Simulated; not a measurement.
# Tb4In2Si4, a composed functional: a self-consistent calculation at fixed positions

Program: an electronic-structure code (development build), plane waves with its own PAW datasets. The cell is a known structure type with other elements put in, then strained and with its atoms displaced. It was generated, and needn't be a real material.

## Input

Lengths are in Å, energies in eV and positions fractional. Keys for the starting density, mixing and convergence are left out.

```yaml
crystal:
  lattice:
    - [7.356728, 0.000581, -0.022128]
    - [0.000581, 6.736231, 0.190487]
    - [-0.012696, 0.109293, 4.187691]
  atoms:
    - { symbol: Tb, position: [0.175226, 0.717114, 0.529549] }
    - { symbol: Tb, position: [0.305492, 0.174307, 0.477883] }
    - { symbol: Tb, position: [0.835639, 0.334905, 0.512624] }
    - { symbol: Tb, position: [0.695604, 0.875423, 0.520928] }
    - { symbol: In, position: [0.005662, 0.015406, 0.984805] }
    - { symbol: In, position: [0.493632, 0.481276, 0.994814] }
    - { symbol: Si, position: [0.373916, 0.883431, 0.949513] }
    - { symbol: Si, position: [0.127525, 0.34932, 0.998737] }
    - { symbol: Si, position: [0.60078, 0.113827, 0.021372] }
    - { symbol: Si, position: [0.879796, 0.613817, 0.013006] }
kpoints:
  mp_grid: { grid: [3, 3, 4], shift: [0.0, 0.5, 0.5] }
magnetization:
  spin_polarized: false
scf:
  occupations: { method: gaussian, width: 0.2833 }
  lower_state_search: standard
hamiltonian:
  pseudopotentials: { kind: paw }
  xc: { exchange: r2scan, correlation: pbesol }
basis:
  ecutwfc: 500
```

## Result

- Free energy: -53662.9279 eV per cell, -5366.2928 eV per atom (its zero depends on the PAW datasets)
- Energy extrapolated to zero smearing: -53662.7119 eV per cell
- Valence electrons: 118
- k-points at the start of the run: 18
- Spin: not polarised

Electrons near each atom are the smooth valence density's integral over a sphere (radii in Å: Tb 1.40, In 1.40, Si 1.40). The spheres may overlap, only waves up to 11 Å⁻¹ are summed, and the values aren't ionic charges.

| Atom | Electrons |
|---|---|
| Tb 1 | 16.92 |
| Tb 2 | 17.03 |
| Tb 3 | 16.91 |
| Tb 4 | 16.93 |
| In 5 | 11.74 |
| In 6 | 11.52 |
| Si 7 | 3.67 |
| Si 8 | 3.65 |
| Si 9 | 3.69 |
| Si 10 | 3.44 |

Long-wave Fourier components of the smooth valence density, as its integral over the cell times exp(-iG·r), in electrons:

| h k l | d, Å | Re | Im |
|---|---|---|---|
| 1 0 0 | 7.357 | 4.68 | -1.94 |
| 0 1 0 | 6.729 | 8.20 | -4.06 |
| 1 1 0 | 4.966 | 4.86 | 0.52 |
| 1 -1 0 | 4.964 | 2.53 | -1.90 |
| 0 0 1 | 4.183 | -29.1 | 5.17 |
| 2 0 0 | 3.678 | -16.4 | 1.30 |
| 1 0 -1 | 3.646 | -2.50 | -2.58 |
| 0 1 1 | 3.642 | -10.4 | -0.85 |
| 1 0 1 | 3.627 | -5.29 | 1.35 |
| 0 1 -1 | 3.469 | -1.02 | -1.35 |
| 0 2 0 | 3.365 | -8.35 | 8.59 |
| 1 -1 -1 | 3.271 | 26.3 | 3.60 |
| 1 1 1 | 3.258 | 19.9 | 3.13 |
| 2 1 0 | 3.228 | 21.0 | -9.18 |

This state isn't known to be the ground state.
